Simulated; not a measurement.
# Bi2Mg2Ba, a composed functional: a self-consistent calculation at fixed positions

Program: an electronic-structure code (development build), plane waves with its own PAW datasets. The cell is strained, with displaced atoms. It was generated, and needn't be a real material.

## Input

Lengths are in Å, energies in eV and positions fractional. Keys for the starting density, mixing and convergence are left out.

```yaml
crystal:
  lattice:
    - [2.47067, 4.289882, 0.049173]
    - [-2.434461, 4.268977, 0.053723]
    - [-0.007696, 0.100478, 8.369995]
  atoms:
    - { symbol: Bi, position: [0.34137, 0.33252, 0.275152] }
    - { symbol: Bi, position: [0.664862, 0.63299, 0.712329] }
    - { symbol: Mg, position: [0.333331, 0.287948, 0.626814] }
    - { symbol: Mg, position: [0.684488, 0.636907, 0.382004] }
    - { symbol: Ba, position: [0.941606, 0.075987, 0.998334] }
kpoints:
  mp_grid: { grid: [3, 3, 1], shift: [0, 0, 0] }
magnetization:
  spin_polarized: false
scf:
  occupations: { method: fermi_dirac }
hamiltonian:
  pseudopotentials: { kind: paw }
  xc:
    exchange: pbe
    correlation: pbe
    exx: [{ coeff: 0.276, omega: 0.827 }, { coeff: 0.098 }]
basis:
  ecutwfc: 420
```

## Result

The hybrid ran on the mesh above. Its free energy and density were then corrected to a 4×4×2 mesh, by adding the change that a PBE run showed between the two meshes.

- Free energy: -34603.9067 eV per cell, -6920.7813 eV per atom (its zero depends on the PAW datasets)
- Valence electrons: 60
- k-points at the start of the run: 5
- Spin: not polarised

Electrons near each atom are the smooth valence density's integral over a sphere (radii in Å: Bi 1.40, Mg 1.40, Ba 1.40). The spheres may overlap, only waves up to 11 Å⁻¹ are summed, and the values aren't ionic charges.

| Atom | Electrons |
|---|---|
| Bi 1 | 13.01 |
| Bi 2 | 13.05 |
| Mg 3 | 8.85 |
| Mg 4 | 8.87 |
| Ba 5 | 7.33 |

Long-wave Fourier components of the smooth valence density, as the integral over the cell of the density times exp(-iG·r), in electrons:

| h k l | d, Å | Re | Im |
|---|---|---|---|
| 0 0 1 | 8.368 | -10.4 | 0.22 |
| 1 1 0 | 4.278 | -12.0 | -3.04 |
| 1 0 0 | 4.271 | -13.5 | 2.62 |
| 0 1 0 | 4.240 | -14.8 | -5.60 |
| 0 0 2 | 4.184 | -13.7 | -1.45 |
| 1 1 1 | 3.847 | 22.3 | 1.69 |
| 1 0 1 | 3.820 | 4.56 | 0.29 |
| 0 1 1 | 3.803 | 5.33 | -1.17 |
| 1 0 -1 | 3.789 | 18.4 | 0.71 |
| 1 1 -1 | 3.773 | 3.24 | 1.75 |
| 0 1 -1 | 3.761 | 17.7 | -2.18 |
| 1 1 2 | 3.028 | 14.5 | 1.11 |
| 1 0 2 | 3.004 | 3.27 | 3.49 |
| 0 1 2 | 2.999 | 3.75 | -1.31 |

This state isn't known to be the ground state.
